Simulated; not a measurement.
# CrO2HPr2Hg2, PBE +U: a self-consistent calculation at fixed positions

Program: an electronic-structure code (development build), plane waves with its own PAW datasets. The cell is a stack of two films. It was generated, and needn't be a real material.

## Input

Lengths are in Å, energies in eV and positions fractional. Keys for the starting density, mixing and convergence are left out.

```yaml
crystal:
  lattice:
    - [3.264873, 0.000268, 0.031589]
    - [-0.000402, -4.970192, -0.000687]
    - [0.085035, 0.001232, 9.03627]
  atoms:
    - { symbol: Cr, position: [0.123705, 0.89875, 0.110587], spin: 3.0 }
    - { symbol: O, position: [0.621625, 0.655245, 0.154675], spin: 0.0 }
    - { symbol: O, position: [0.629873, 0.158723, 0.068136], spin: 0.0 }
    - { symbol: H, position: [0.628045, 0.358012, 0.09874], spin: 0.0 }
    - { symbol: Pr, position: [0.12759, 0.18088, 0.452762], spin: -2.0 }
    - { symbol: Pr, position: [0.119941, 0.676052, 0.80351], spin: -2.0 }
    - { symbol: Hg, position: [0.619686, 0.675817, 0.45872], spin: 0.0 }
    - { symbol: Hg, position: [0.61814, 0.189942, 0.803058], spin: 0.0 }
kpoints:
  mp_grid: { grid: [6, 4, 2], shift: [0.0, 0.5, 0.5] }
magnetization:
  spin_polarized: true
scf:
  occupations: { method: fermi_dirac }
  lower_state_search: "off"
hamiltonian:
  pseudopotentials: { kind: paw }
  xc: pbe
  hubbard:
    projectors: all-electron-ortho-atomic
    sites: [{ species: Cr, l: d, u_eff: 1.73 }]
basis:
  ecutwfc: 420
```

## Result

- Free energy: -46022.6375 eV per cell, -5752.8297 eV per atom (its zero depends on the PAW datasets)
- Energy extrapolated to zero smearing: -46022.4393 eV per cell
- Valence electrons: 93
- k-points at the start of the run: 24
- Spin: collinear
- Total spin moment of the cell: about -2.4 μB

Electrons near each atom are the smooth valence density's integral over a sphere (radii in Å: Cr 1.40, O 0.95, H 0.66, Pr 1.40, Hg 1.40). The spheres may overlap, only waves up to 11 Å⁻¹ are summed, and the values aren't ionic charges. The spin moments are the program's own, from other spheres that don't overlap.

| Atom | Electrons | Spin moment, μB |
|---|---|---|
| Cr 1 | 13.28 | 2.86 |
| O 2 | 5.57 | -0.06 |
| O 3 | 5.79 | -0.02 |
| H 4 | 0.93 | 0.00 |
| Pr 5 | 10.60 | -2.42 |
| Pr 6 | 10.63 | -2.38 |
| Hg 7 | 18.74 | -0.04 |
| Hg 8 | 18.77 | -0.02 |

Eigenvalues of the Hubbard occupation matrices (spin up; spin down):

- Cr 1 3d: 0.30 0.81 0.97 0.97 0.98; 0.05 0.06 0.07 0.17 0.20

Long-wave Fourier components of the smooth valence density, as its integral over the cell times exp(-iG·r), in electrons:

| h k l | d, Å | Re | Im |
|---|---|---|---|
| 0 0 1 | 9.035 | 0.15 | 4.33 |
| 0 1 0 | 4.970 | 7.27 | 5.71 |
| 0 0 2 | 4.518 | 5.54 | 7.03 |
| 0 1 -1 | 4.355 | -2.30 | -3.99 |
| 0 1 1 | 4.354 | 25.6 | -7.03 |
| 0 1 -2 | 3.343 | -8.10 | 15.0 |
| 0 1 2 | 3.342 | 6.84 | 0.65 |
| 1 0 0 | 3.264 | -10.8 | 9.64 |
| 1 0 1 | 3.089 | 0.28 | -6.77 |
| 1 0 -1 | 3.052 | 7.12 | 0.81 |
| 0 0 3 | 3.012 | -36.0 | -37.3 |
| 1 -1 0 | 2.729 | 1.76 | -10.2 |
| 1 1 0 | 2.728 | 10.1 | -1.42 |
| 1 0 2 | 2.670 | -5.55 | -5.68 |

This state isn't known to be the ground state. An open f shell has many self-consistent states, and a run often ends in a higher one.
